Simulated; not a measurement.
# Se4F4Hg6, LDA: a self-consistent calculation at fixed positions

Program: an electronic-structure code (development build), plane waves with its own PAW datasets. The cell is a known structure type with other elements put in, at an estimated volume. It was generated, and needn't be a real material.

## Input

Lengths are in Å, energies in eV and positions fractional. Keys for the starting density, mixing and convergence are left out.

```yaml
crystal:
  lattice:
    - [-4.275027, 4.275027, 4.275027]
    - [4.275027, -4.275027, 4.275027]
    - [4.275027, 4.275027, -4.275027]
  atoms:
    - { symbol: Se, position: [0.548, 0.548, 0.548] }
    - { symbol: Se, position: [0.5, 0.0, 0.952] }
    - { symbol: Se, position: [0.952, 0.5, 0.0] }
    - { symbol: Se, position: [0.0, 0.952, 0.5] }
    - { symbol: F, position: [0.028, 0.028, 0.028] }
    - { symbol: F, position: [0.5, 0.0, 0.472] }
    - { symbol: F, position: [0.472, 0.5, 0.0] }
    - { symbol: F, position: [0.0, 0.472, 0.5] }
    - { symbol: Hg, position: [0.25, 0.555, 0.305] }
    - { symbol: Hg, position: [0.75, 0.945, 0.195] }
    - { symbol: Hg, position: [0.305, 0.25, 0.555] }
    - { symbol: Hg, position: [0.195, 0.75, 0.945] }
    - { symbol: Hg, position: [0.555, 0.305, 0.25] }
    - { symbol: Hg, position: [0.945, 0.195, 0.75] }
kpoints:
  mp_grid: { grid: [3, 3, 3], shift: [0.5, 0.5, 0.5] }
magnetization:
  spin_polarized: false
scf:
  occupations: { method: methfessel_paxton, width: 0.1268 }
  lower_state_search: "off"
hamiltonian:
  pseudopotentials: { kind: paw }
  xc: lda
basis:
  ecutwfc: 420
```

## Result

- Free energy: -105840.2118 eV per cell, -7560.0151 eV per atom (its zero depends on the PAW datasets)
- Energy extrapolated to zero smearing: -105840.2118 eV per cell
- Valence electrons: 212
- k-points at the start of the run: 4
- Spin: not polarised

Electrons near each atom are the smooth valence density's integral over a sphere (radii in Å: Se 1.40, F 0.96, Hg 1.40). The spheres may overlap, only waves up to 11 Å⁻¹ are summed, and the values aren't ionic charges.

| Atom | Electrons |
|---|---|
| Se 1 | 15.32 |
| Se 2 | 15.32 |
| Se 3 | 15.32 |
| Se 4 | 15.32 |
| F 5 | 6.58 |
| F 6 | 6.58 |
| F 7 | 6.58 |
| F 8 | 6.58 |
| Hg 9 | 18.68 |
| Hg 10 | 18.68 |
| Hg 11 | 18.68 |
| Hg 12 | 18.68 |
| Hg 13 | 18.68 |
| Hg 14 | 18.68 |

Long-wave Fourier components of the smooth valence density, as its integral over the cell times exp(-iG·r), in electrons:

| h k l | d, Å | Re | Im |
|---|---|---|---|
| 0 1 -1 | 6.046 | 0.00 | 15.0 |
| 0 0 1 | 6.046 | 0.00 | -15.0 |
| 0 1 0 | 6.046 | 0.00 | -15.0 |
| 1 0 0 | 6.046 | 0.00 | -15.0 |
| 1 0 -1 | 6.046 | 0.00 | -15.0 |
| 1 -1 0 | 6.046 | 0.00 | 15.0 |
| 1 1 -1 | 4.275 | -48.3 | 0.00 |
| 1 -1 1 | 4.275 | -48.3 | 0.00 |
| 1 -1 -1 | 4.275 | -48.3 | 0.00 |
| 0 1 -2 | 3.490 | 15.2 | 26.9 |
| 0 2 -1 | 3.490 | -15.2 | 26.9 |
| 1 0 1 | 3.490 | 15.2 | 26.9 |
| 1 1 0 | 3.490 | 15.2 | 26.9 |
| 1 1 -2 | 3.490 | -15.2 | -26.9 |

This state isn't known to be the ground state.
